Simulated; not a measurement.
# La2Cu2Ga6, PBE: a self-consistent calculation at fixed positions

Program: an electronic-structure code (development build), plane waves with its own PAW datasets. The cell is a crystal's, with a point defect. It was generated, and needn't be a real material.

## Input

Lengths are in Å, energies in eV and positions fractional. Keys for the starting density, mixing and convergence are left out.

```yaml
crystal:
  lattice:
    - [-2.203574, 6.55941, 5.366386]
    - [4.341005, -0.031966, 0.0122]
    - [2.139641, 2.148375, -5.345742]
  atoms:
    - { symbol: La, position: [0.073394, 0.144724, 0.794788] }
    - { symbol: La, position: [0.5644, 0.172013, 0.299093] }
    - { symbol: Cu, position: [0.289579, 0.462983, 0.27566], spin: 1.0 }
    - { symbol: Ga, position: [0.771316, 0.453691, 0.765633] }
    - { symbol: Ga, position: [0.419396, 0.375703, 0.693044] }
    - { symbol: Cu, position: [0.987607, 0.37164, 0.213392], spin: 1.0 }
    - { symbol: Ga, position: [0.216237, 0.869662, 0.434587] }
    - { symbol: Ga, position: [0.712952, 0.88464, 0.905998] }
    - { symbol: Ga, position: [0.360858, 0.775177, 0.839433] }
    - { symbol: Ga, position: [0.880896, 0.701361, 0.381377] }
kpoints:
  mp_grid: { grid: [3, 5, 3], shift: [0.5, 0.0, 0.0] }
magnetization:
  spin_polarized: true
scf:
  occupations: { method: fermi_dirac, width: 0.0508 }
hamiltonian:
  pseudopotentials: { kind: paw }
  xc: pbe
basis:
  ecutwfc: 420
```

## Result

- Free energy: -48452.1695 eV per cell, -4845.2169 eV per atom (its zero depends on the PAW datasets)
- Energy extrapolated to zero smearing: -48452.1569 eV per cell
- Valence electrons: 138
- k-points at the start of the run: 23
- Spin: collinear, with every site's spin moment under 0.01 μB

Electrons near each atom are the smooth valence density's integral over a sphere (radii in Å: La 1.40, Cu 1.40, Ga 1.40). The spheres may overlap, only waves up to 11 Å⁻¹ are summed, and the values aren't ionic charges.

| Atom | Electrons |
|---|---|
| La 1 | 8.19 |
| La 2 | 8.16 |
| Cu 3 | 18.70 |
| Ga 4 | 12.20 |
| Ga 5 | 12.25 |
| Cu 6 | 18.43 |
| Ga 7 | 12.20 |
| Ga 8 | 12.14 |
| Ga 9 | 12.31 |
| Ga 10 | 12.06 |

Long-wave Fourier components of the smooth valence density, as its integral over the cell times exp(-iG·r), in electrons:

| h k l | d, Å | Re | Im |
|---|---|---|---|
| 1 0 0 | 8.080 | 5.30 | -11.7 |
| 0 0 1 | 5.509 | -5.23 | -8.25 |
| 1 0 -1 | 5.357 | 11.0 | 34.5 |
| 2 0 0 | 4.040 | -15.0 | 24.6 |
| 0 1 0 | 4.031 | -24.6 | -1.03 |
| 1 0 1 | 4.027 | -15.6 | -9.25 |
| 1 -1 -1 | 4.015 | -14.9 | 13.8 |
| 2 0 -1 | 3.852 | 3.30 | 4.58 |
| 1 -1 0 | 3.846 | -3.64 | 8.29 |
| 0 1 1 | 3.796 | -3.64 | 12.8 |
| 2 -1 -1 | 3.424 | -4.31 | 6.44 |
| 1 1 0 | 3.407 | -6.39 | 1.29 |
| 2 -1 0 | 3.097 | 5.94 | -1.29 |
| 1 1 1 | 3.051 | 8.86 | 7.42 |

This state isn't known to be the ground state.
